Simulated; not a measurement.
# Tl6FeMg2, PBE with spin-orbit coupling: a self-consistent calculation at fixed positions

Program: an electronic-structure code (development build), plane waves with its own PAW datasets. The cell is a known structure type with other elements put in, at an estimated volume. It was generated, and needn't be a real material.

## Input

Lengths are in Å, energies in eV and positions fractional. Keys for the starting density, mixing and convergence are left out.

```yaml
crystal:
  lattice:
    - [0.0, 4.570829, 4.570829]
    - [4.570829, 0.0, 4.570829]
    - [4.570829, 4.570829, 0.0]
  atoms:
    - { symbol: Tl, position: [0.758, 0.242, 0.242] }
    - { symbol: Tl, position: [0.242, 0.758, 0.242] }
    - { symbol: Tl, position: [0.242, 0.758, 0.758] }
    - { symbol: Tl, position: [0.758, 0.242, 0.758] }
    - { symbol: Tl, position: [0.242, 0.242, 0.758] }
    - { symbol: Tl, position: [0.758, 0.758, 0.242] }
    - { symbol: Fe, position: [0.0, 0.0, 0.0] }
    - { symbol: Mg, position: [0.25, 0.25, 0.25] }
    - { symbol: Mg, position: [0.75, 0.75, 0.75] }
kpoints:
  mp_grid: { grid: [4, 4, 4], shift: [0.0, 0.0, 0.0] }
magnetization:
  noncollinear: true
  spin_orbit: true
scf:
  occupations: { method: fermi_dirac }
hamiltonian:
  pseudopotentials: { kind: paw_fr }
  xc: pbe
basis:
  ecutwfc: 420
```

## Result

- Free energy: -77199.7644 eV per cell, -8577.7516 eV per atom (its zero depends on the PAW datasets)
- Energy extrapolated to zero smearing: -77199.6714 eV per cell
- Valence electrons: 114
- k-points at the start of the run: 8
- Spin: spinor wavefunctions, with every site's spin moment under 0.01 μB

Electrons near each atom are the smooth valence density's integral over a sphere (radii in Å: Tl 1.40, Fe 1.40, Mg 1.40). The spheres may overlap, only waves up to 11 Å⁻¹ are summed, and the values aren't ionic charges.

| Atom | Electrons |
|---|---|
| Tl 1 | 11.60 |
| Tl 2 | 11.60 |
| Tl 3 | 11.60 |
| Tl 4 | 11.60 |
| Tl 5 | 11.60 |
| Tl 6 | 11.60 |
| Fe 7 | 17.80 |
| Mg 8 | 8.82 |
| Mg 9 | 8.82 |

Long-wave Fourier components of the smooth valence density, as its integral over the cell times exp(-iG·r), in electrons:

| h k l | d, Å | Re | Im |
|---|---|---|---|
| 0 0 1 | 5.278 | 17.4 | 0.00 |
| 0 1 0 | 5.278 | 17.4 | 0.00 |
| 1 0 0 | 5.278 | 17.4 | 0.00 |
| 1 1 1 | 5.278 | 17.4 | 0.00 |
| 0 1 1 | 4.571 | 16.8 | 0.00 |
| 1 0 1 | 4.571 | 16.8 | 0.00 |
| 1 1 0 | 4.571 | 16.8 | 0.00 |
| 0 1 -1 | 3.232 | 11.9 | 0.00 |
| 1 0 -1 | 3.232 | 11.9 | 0.00 |
| 1 1 2 | 3.232 | 11.9 | 0.00 |
| 1 2 1 | 3.232 | 11.9 | 0.00 |
| 1 -1 0 | 3.232 | 11.9 | 0.00 |
| 2 1 1 | 3.232 | 11.9 | 0.00 |
| 0 1 2 | 2.756 | 10.4 | 0.00 |

This state isn't known to be the ground state.
